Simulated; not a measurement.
# Ga4Th2, r2SCAN: a self-consistent calculation at fixed positions

Program: an electronic-structure code (development build), plane waves with its own PAW datasets. The cell is a known structure type with other elements put in, then strained and with its atoms displaced. It was generated, and needn't be a real material.

## Input

Lengths are in Å, energies in eV and positions fractional. Keys for the starting density, mixing and convergence are left out.

```yaml
crystal:
  lattice:
    - [3.911838, -0.054317, 0.054146]
    - [-0.054317, 4.024726, -0.026817]
    - [0.113633, -0.05628, 8.745959]
  atoms:
    - { symbol: Ga, position: [0.9911, 0.017038, 0.002263] }
    - { symbol: Ga, position: [0.471526, 0.492179, 0.00438] }
    - { symbol: Ga, position: [0.501154, 0.947284, 0.643352] }
    - { symbol: Ga, position: [0.002246, 0.500458, 0.349045] }
    - { symbol: Th, position: [0.48448, 0.977975, 0.286373] }
    - { symbol: Th, position: [0.981311, 0.502536, 0.720558] }
kpoints:
  mp_grid: { grid: [5, 5, 2], shift: [0.5, 0.5, 0.0] }
magnetization:
  spin_polarized: false
scf:
  occupations: { method: gaussian, width: 0.0961 }
  lower_state_search: "off"
hamiltonian:
  pseudopotentials: { kind: paw }
  xc: r2scan
basis:
  ecutwfc: 500
```

## Result

- Free energy: -41650.0556 eV per cell, -6941.6759 eV per atom (its zero depends on the PAW datasets)
- Energy extrapolated to zero smearing: -41650.0424 eV per cell
- Valence electrons: 76
- k-points at the start of the run: 26
- Spin: not polarised

Electrons near each atom are the smooth valence density's integral over a sphere (radii in Å: Ga 1.40, Th 1.40). The spheres may overlap, only waves up to 11 Å⁻¹ are summed, and the values aren't ionic charges.

| Atom | Electrons |
|---|---|
| Ga 1 | 12.00 |
| Ga 2 | 12.00 |
| Ga 3 | 12.27 |
| Ga 4 | 12.26 |
| Th 5 | 8.63 |
| Th 6 | 8.63 |

Long-wave Fourier components of the smooth valence density, as its integral over the cell times exp(-iG·r), in electrons:

| h k l | d, Å | Re | Im |
|---|---|---|---|
| 0 0 1 | 8.743 | 5.57 | -0.78 |
| 0 0 2 | 4.372 | 3.15 | -0.63 |
| 0 1 0 | 4.023 | -0.67 | 2.79 |
| 1 0 0 | 3.910 | 0.13 | -1.24 |
| 0 1 -1 | 3.672 | 1.64 | -9.17 |
| 0 1 1 | 3.638 | -2.25 | 1.63 |
| 1 0 1 | 3.605 | -0.57 | -6.86 |
| 1 0 -1 | 3.534 | 2.03 | 4.70 |
| 0 1 -2 | 2.979 | -1.54 | 11.1 |
| 1 0 2 | 2.954 | -0.36 | 13.5 |
| 0 1 2 | 2.942 | 3.68 | -16.3 |
| 0 0 3 | 2.914 | 38.6 | -0.17 |
| 1 0 -2 | 2.877 | -1.22 | -15.7 |
| 1 -1 0 | 2.843 | -6.13 | 5.34 |

This state isn't known to be the ground state.
